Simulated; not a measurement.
# Cu2C2O6, PBE: a self-consistent calculation at fixed positions

Program: an electronic-structure code (development build), plane waves with its own PAW datasets. The cell is disordered. It was generated, and needn't be a real material.

## Input

Lengths are in Å, energies in eV and positions fractional. Keys for the starting density, mixing and convergence are left out.

```yaml
crystal:
  lattice:
    - [5.363337, -0.138996, 0.31974]
    - [1.608121, 4.333347, 1.034451]
    - [0.192394, 0.215404, 4.440389]
  atoms:
    - { symbol: Cu, position: [0.407837, 0.48207, 0.487182] }
    - { symbol: Cu, position: [0.303043, 0.941427, 0.879776] }
    - { symbol: C, position: [0.829334, 0.107881, 0.790371] }
    - { symbol: C, position: [0.134685, 0.488041, 0.071592] }
    - { symbol: O, position: [0.734866, 0.598663, 0.968028] }
    - { symbol: O, position: [0.514357, 0.265563, 0.038325] }
    - { symbol: O, position: [0.670118, 0.803636, 0.294568] }
    - { symbol: O, position: [0.864752, 0.370119, 0.368223] }
    - { symbol: O, position: [0.921243, 0.009655, 0.23698] }
    - { symbol: O, position: [0.99716, 0.452461, 0.693548] }
kpoints:
  mp_grid: { grid: [4, 4, 4], shift: [0.0, 0.0, 0.0] }
magnetization:
  spin_polarized: false
scf:
  occupations: { method: fermi_dirac }
  lower_state_search: "off"
hamiltonian:
  pseudopotentials: { kind: paw }
  xc: pbe
basis:
  ecutwfc: 420
```

## Result

- Free energy: -17123.2533 eV per cell, -1712.3253 eV per atom (its zero depends on the PAW datasets)
- Energy extrapolated to zero smearing: -17123.1772 eV per cell
- Valence electrons: 82
- k-points at the start of the run: 36
- Spin: not polarised

Electrons near each atom are the smooth valence density's integral over a sphere (radii in Å: Cu 1.40, C 1.06, O 0.95). The spheres may overlap, only waves up to 11 Å⁻¹ are summed, and the values aren't ionic charges.

| Atom | Electrons |
|---|---|
| Cu 1 | 18.07 |
| Cu 2 | 18.05 |
| C 3 | 3.02 |
| C 4 | 3.06 |
| O 5 | 5.31 |
| O 6 | 5.35 |
| O 7 | 5.28 |
| O 8 | 5.34 |
| O 9 | 5.30 |
| O 10 | 5.37 |

Long-wave Fourier components of the smooth valence density, as its integral over the cell times exp(-iG·r), in electrons:

| h k l | d, Å | Re | Im |
|---|---|---|---|
| 1 0 0 | 5.077 | -11.1 | -7.96 |
| 0 1 0 | 4.321 | -7.78 | -0.67 |
| 0 0 1 | 4.276 | 2.65 | 2.32 |
| 1 1 0 | 3.961 | 7.31 | -7.26 |
| 0 1 1 | 3.531 | 22.0 | 10.2 |
| 1 1 1 | 3.346 | 1.30 | -17.2 |
| 1 0 1 | 3.289 | 17.0 | -2.45 |
| 1 0 -1 | 3.252 | -10.7 | -0.90 |
| 1 -1 0 | 2.875 | 3.02 | -2.01 |
| 0 1 -1 | 2.708 | 23.0 | -0.35 |
| 1 1 -1 | 2.603 | -20.3 | -10.8 |
| 1 -1 -1 | 2.594 | -23.3 | -6.99 |
| 2 1 0 | 2.569 | -10.1 | -14.2 |
| 2 0 0 | 2.538 | -2.75 | 22.5 |

This state isn't known to be the ground state.
